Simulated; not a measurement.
# SbAgMg, PBE: a self-consistent calculation at fixed positions

Program: an electronic-structure code (development build), plane waves with its own PAW datasets. The cell is a known structure type with other elements put in, at an estimated volume. It was generated, and needn't be a real material.

## Input

Lengths are in Å, energies in eV and positions fractional. Keys for the starting density, mixing and convergence are left out.

```yaml
crystal:
  lattice:
    - [0.0, 3.313676, 3.313676]
    - [3.313676, 0.0, 3.313676]
    - [3.313676, 3.313676, 0.0]
  atoms:
    - { symbol: Sb, position: [0.0, 0.0, 0.0] }
    - { symbol: Ag, position: [0.25, 0.25, 0.25] }
    - { symbol: Mg, position: [0.5, 0.5, 0.5] }
kpoints:
  mp_grid: { grid: [5, 5, 5], shift: [0.0, 0.0, 0.0] }
magnetization:
  spin_polarized: false
scf:
  occupations: { method: fermi_dirac }
  lower_state_search: "off"
hamiltonian:
  pseudopotentials: { kind: paw }
  xc: pbe
basis:
  ecutwfc: 420
```

## Result

- Free energy: -15999.5003 eV per cell, -5333.1668 eV per atom (its zero depends on the PAW datasets)
- Energy extrapolated to zero smearing: -15999.4887 eV per cell
- Valence electrons: 44
- k-points at the start of the run: 10
- Spin: not polarised

Electrons near each atom are the smooth valence density's integral over a sphere (radii in Å: Sb 1.40, Ag 1.40, Mg 1.40). The spheres may overlap, only waves up to 11 Å⁻¹ are summed, and the values aren't ionic charges.

| Atom | Electrons |
|---|---|
| Sb 1 | 13.10 |
| Ag 2 | 18.14 |
| Mg 3 | 8.78 |

Long-wave Fourier components of the smooth valence density, as the integral over the cell of the density times exp(-iG·r), in electrons:

| h k l | d, Å | Re | Im |
|---|---|---|---|
| 0 0 1 | 3.826 | 2.83 | -14.6 |
| 0 1 0 | 3.826 | 2.83 | -14.6 |
| 1 0 0 | 3.826 | 2.83 | -14.6 |
| 1 1 1 | 3.826 | 2.83 | 14.6 |
| 0 1 1 | 3.314 | 3.44 | 0.00 |
| 1 0 1 | 3.314 | 3.44 | 0.00 |
| 1 1 0 | 3.314 | 3.44 | 0.00 |
| 0 1 -1 | 2.343 | 23.3 | 0.00 |
| 1 0 -1 | 2.343 | 23.3 | 0.00 |
| 1 1 2 | 2.343 | 23.3 | 0.00 |
| 1 2 1 | 2.343 | 23.3 | 0.00 |
| 1 -1 0 | 2.343 | 23.3 | 0.00 |
| 2 1 1 | 2.343 | 23.3 | 0.00 |
| 0 1 2 | 1.998 | 0.06 | 8.25 |

This state isn't known to be the ground state.
